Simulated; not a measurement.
# Sc2P2O8, a composed functional: a self-consistent calculation at fixed positions

Program: an electronic-structure code (development build), plane waves with its own PAW datasets. The cell is strained, with displaced atoms. It was generated, and needn't be a real material.

## Input

Lengths are in Å, energies in eV and positions fractional. Keys for the starting density, mixing and convergence are left out.

```yaml
crystal:
  lattice:
    - [-3.203814, 3.224193, 2.926772]
    - [3.14664, -3.182695, 2.814793]
    - [3.207434, 3.186315, -2.879678]
  atoms:
    - { symbol: Sc, position: [0.886449, 0.130526, 0.744179] }
    - { symbol: Sc, position: [0.126709, 0.862592, 0.2506] }
    - { symbol: P, position: [0.631138, 0.381122, 0.249284] }
    - { symbol: P, position: [0.381815, 0.628939, 0.755025] }
    - { symbol: O, position: [0.275452, 0.215621, 0.079003] }
    - { symbol: O, position: [0.200812, 0.629113, 0.926813] }
    - { symbol: O, position: [0.638813, 0.214276, 0.428789] }
    - { symbol: O, position: [0.195657, 0.273061, 0.570982] }
    - { symbol: O, position: [0.717587, 0.787265, 0.919468] }
    - { symbol: O, position: [0.79986, 0.719348, 0.435269] }
    - { symbol: O, position: [0.368313, 0.803616, 0.578743] }
    - { symbol: O, position: [0.802749, 0.36915, 0.082202] }
kpoints:
  mp_grid: { grid: [4, 4, 4], shift: [0.0, 0.5, 0.5] }
magnetization:
  spin_polarized: false
scf:
  occupations: { method: fermi_dirac, width: 0.0495 }
  lower_state_search: "off"
hamiltonian:
  pseudopotentials: { kind: paw }
  xc: { exchange: r2scan, correlation: pbesol }
basis:
  ecutwfc: 500
```

## Result

- Free energy: -10387.7366 eV per cell, -865.6447 eV per atom (its zero depends on the PAW datasets)
- Energy extrapolated to zero smearing: -10387.7366 eV per cell
- Valence electrons: 80
- k-points at the start of the run: 32
- Spin: not polarised

Electrons near each atom are the smooth valence density's integral over a sphere (radii in Å: Sc 1.40, P 1.39, O 0.95). The spheres may overlap, only waves up to 11 Å⁻¹ are summed, and the values aren't ionic charges.

| Atom | Electrons |
|---|---|
| Sc 1 | 9.98 |
| Sc 2 | 9.92 |
| P 3 | 11.01 |
| P 4 | 10.67 |
| O 5 | 6.01 |
| O 6 | 6.05 |
| O 7 | 6.08 |
| O 8 | 6.06 |
| O 9 | 6.09 |
| O 10 | 6.14 |
| O 11 | 6.06 |
| O 12 | 6.10 |

Long-wave Fourier components of the smooth valence density, as the integral over the cell of the density times exp(-iG·r), in electrons:

| h k l | d, Å | Re | Im |
|---|---|---|---|
| 0 0 1 | 4.515 | -0.71 | 0.18 |
| 1 -1 0 | 4.509 | -0.52 | 0.06 |
| 1 0 0 | 4.308 | 5.56 | -0.20 |
| 1 0 -1 | 4.303 | 3.67 | -0.75 |
| 0 1 -1 | 4.245 | -4.72 | -0.51 |
| 0 1 0 | 4.217 | 2.97 | 0.04 |
| 1 -1 1 | 3.205 | -23.7 | 1.68 |
| 1 -1 -1 | 3.177 | 23.7 | -0.36 |
| 1 1 -1 | 2.870 | -1.69 | 1.00 |
| 2 -1 0 | 2.583 | 3.71 | 0.57 |
| 2 -1 -1 | 2.574 | -2.64 | -1.28 |
| 1 0 1 | 2.566 | 2.95 | -0.64 |
| 1 0 -2 | 2.563 | 3.52 | 0.89 |
| 0 1 -2 | 2.558 | 4.16 | 0.43 |

This state isn't known to be the ground state.
